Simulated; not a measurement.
# HSnGaCa, PBE: a self-consistent calculation at fixed positions

Program: an electronic-structure code (development build), plane waves with its own PAW datasets. The cell matches entry 4124019 of the Crystallography Open Database, at 1.044 times its volume per atom.

## Input

Lengths are in Å, energies in eV and positions fractional. Keys for the starting density, mixing and convergence are left out.

```yaml
crystal:
  lattice:
    - [2.224334, 3.852656, 0.0]
    - [-2.224334, 3.852656, 0.0]
    - [0.0, 0.0, 5.039803]
  atoms:
    - { symbol: H, position: [0.6667, 0.6666, 0.964] }
    - { symbol: Sn, position: [0.3333, 0.3334, 0.4465] }
    - { symbol: Ga, position: [0.6667, 0.6666, 0.6164] }
    - { symbol: Ca, position: [0.0, 0.0, 0.0] }
kpoints:
  mp_grid: { grid: [5, 5, 4], shift: [0.0, 0.0, 0.0] }
magnetization:
  spin_polarized: false
scf:
  occupations: { method: cold, width: 0.054 }
  lower_state_search: "off"
hamiltonian:
  pseudopotentials: { kind: paw }
  xc: pbe
basis:
  ecutwfc: 420
```

## Result

- Free energy: -11641.3999 eV per cell, -2910.3500 eV per atom (its zero depends on the PAW datasets)
- Energy extrapolated to zero smearing: -11641.3999 eV per cell
- Valence electrons: 38
- k-points at the start of the run: 33
- Spin: not polarised

Electrons near each atom are the smooth valence density's integral over a sphere (radii in Å: H 0.66, Sn 1.40, Ga 1.40, Ca 1.40). The spheres may overlap, only waves up to 11 Å⁻¹ are summed, and the values aren't ionic charges.

| Atom | Electrons |
|---|---|
| H 1 | 0.64 |
| Sn 2 | 12.34 |
| Ga 3 | 12.13 |
| Ca 4 | 8.34 |

Long-wave Fourier components of the smooth valence density, as its integral over the cell times exp(-iG·r), in electrons:

| h k l | d, Å | Re | Im |
|---|---|---|---|
| 0 0 1 | 5.040 | -10.4 | 3.95 |
| 0 1 0 | 3.853 | -3.86 | 1.01 |
| 1 1 0 | 3.853 | -3.85 | -1.01 |
| 1 0 0 | 3.853 | -3.85 | 1.01 |
| 0 1 1 | 3.061 | 4.79 | -0.29 |
| 0 1 -1 | 3.061 | 20.5 | 3.20 |
| 1 0 1 | 3.061 | 4.78 | -0.29 |
| 1 0 -1 | 3.061 | 20.5 | 3.20 |
| 1 1 1 | 3.061 | 20.5 | -3.20 |
| 1 1 -1 | 3.061 | 4.78 | 0.29 |
| 0 0 2 | 2.520 | 11.6 | -3.63 |
| 1 2 0 | 2.224 | 18.1 | 0.00 |
| 1 -1 0 | 2.224 | 18.1 | 0.00 |
| 2 1 0 | 2.224 | 18.1 | 0.00 |

This state isn't known to be the ground state.
